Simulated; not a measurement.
# P2Nb2O6, a composed functional: a self-consistent calculation at fixed positions

Program: an electronic-structure code (development build), plane waves with its own PAW datasets. The cell is a known structure type with other elements put in, at an estimated volume. It was generated, and needn't be a real material.

## Input

Lengths are in Å, energies in eV and positions fractional. Keys for the starting density, mixing and convergence are left out.

```yaml
crystal:
  lattice:
    - [5.325533, 0.0, 0.0]
    - [-2.662766, 4.612048, 0.0]
    - [-2.662766, 1.537349, 4.780359]
  atoms:
    - { symbol: P, position: [0.2806, 0.7194, 0.8418] }
    - { symbol: P, position: [0.7806, 0.2194, 0.3418] }
    - { symbol: Nb, position: [0.999, 0.001, 0.997] }
    - { symbol: Nb, position: [0.499, 0.501, 0.497] }
    - { symbol: O, position: [0.11001, 0.28051, 0.1875] }
    - { symbol: O, position: [0.71949, 0.642, 0.1875] }
    - { symbol: O, position: [0.358, 0.88999, 0.1875] }
    - { symbol: O, position: [0.21949, 0.38999, 0.6875] }
    - { symbol: O, position: [0.858, 0.78051, 0.6875] }
    - { symbol: O, position: [0.61001, 0.142, 0.6875] }
kpoints:
  mp_grid: { grid: [3, 3, 2], shift: [0, 0, 0] }
magnetization:
  spin_polarized: false
scf:
  occupations: { method: methfessel_paxton, width: 0.0183 }
hamiltonian:
  pseudopotentials: { kind: paw }
  xc:
    exchange: pbe
    correlation: pbe
    exx: { coeff: 0.354, omega: 0.131 }
basis:
  ecutwfc: 420
```

## Result

The hybrid ran on the mesh above. Its free energy and density were then corrected to a 4×4×4 mesh, by adding the change that a PBE run showed between the two meshes.

- Free energy: -14019.4244 eV per cell, -1401.9424 eV per atom (its zero depends on the PAW datasets)
- Valence electrons: 72
- k-points at the start of the run: 8
- Spin: not polarised

Electrons near each atom are the smooth valence density's integral over a sphere (radii in Å: P 1.39, Nb 1.40, O 0.95). The spheres may overlap, only waves up to 11 Å⁻¹ are summed, and the values aren't ionic charges.

| Atom | Electrons |
|---|---|
| P 1 | 4.17 |
| P 2 | 4.17 |
| Nb 3 | 11.79 |
| Nb 4 | 11.79 |
| O 5 | 5.75 |
| O 6 | 5.75 |
| O 7 | 5.75 |
| O 8 | 5.75 |
| O 9 | 5.75 |
| O 10 | 5.75 |

Long-wave Fourier components of the smooth valence density, as its integral over the cell times exp(-iG·r), in electrons:

| h k l | d, Å | Re | Im |
|---|---|---|---|
| 0 1 0 | 4.391 | -0.01 | -0.02 |
| 1 0 0 | 4.391 | 0.01 | -0.02 |
| 1 0 -1 | 3.879 | 15.9 | -4.14 |
| 1 -1 0 | 3.879 | 15.9 | 4.13 |
| 0 1 1 | 3.879 | 15.9 | 4.14 |
| 0 1 -1 | 2.831 | 10.7 | 2.66 |
| 1 0 1 | 2.831 | 10.7 | -2.66 |
| 1 -1 -2 | 2.831 | 10.7 | 2.64 |
| 2 -1 -1 | 2.663 | 2.49 | 0.00 |
| 1 1 0 | 2.663 | 2.51 | 0.00 |
| 1 -2 -1 | 2.663 | 2.49 | 0.00 |
| 1 0 -2 | 2.436 | 0.00 | -0.03 |
| 0 1 2 | 2.436 | 0.00 | -0.03 |
| 0 0 2 | 2.390 | -6.24 | -14.2 |

This state isn't known to be the ground state.
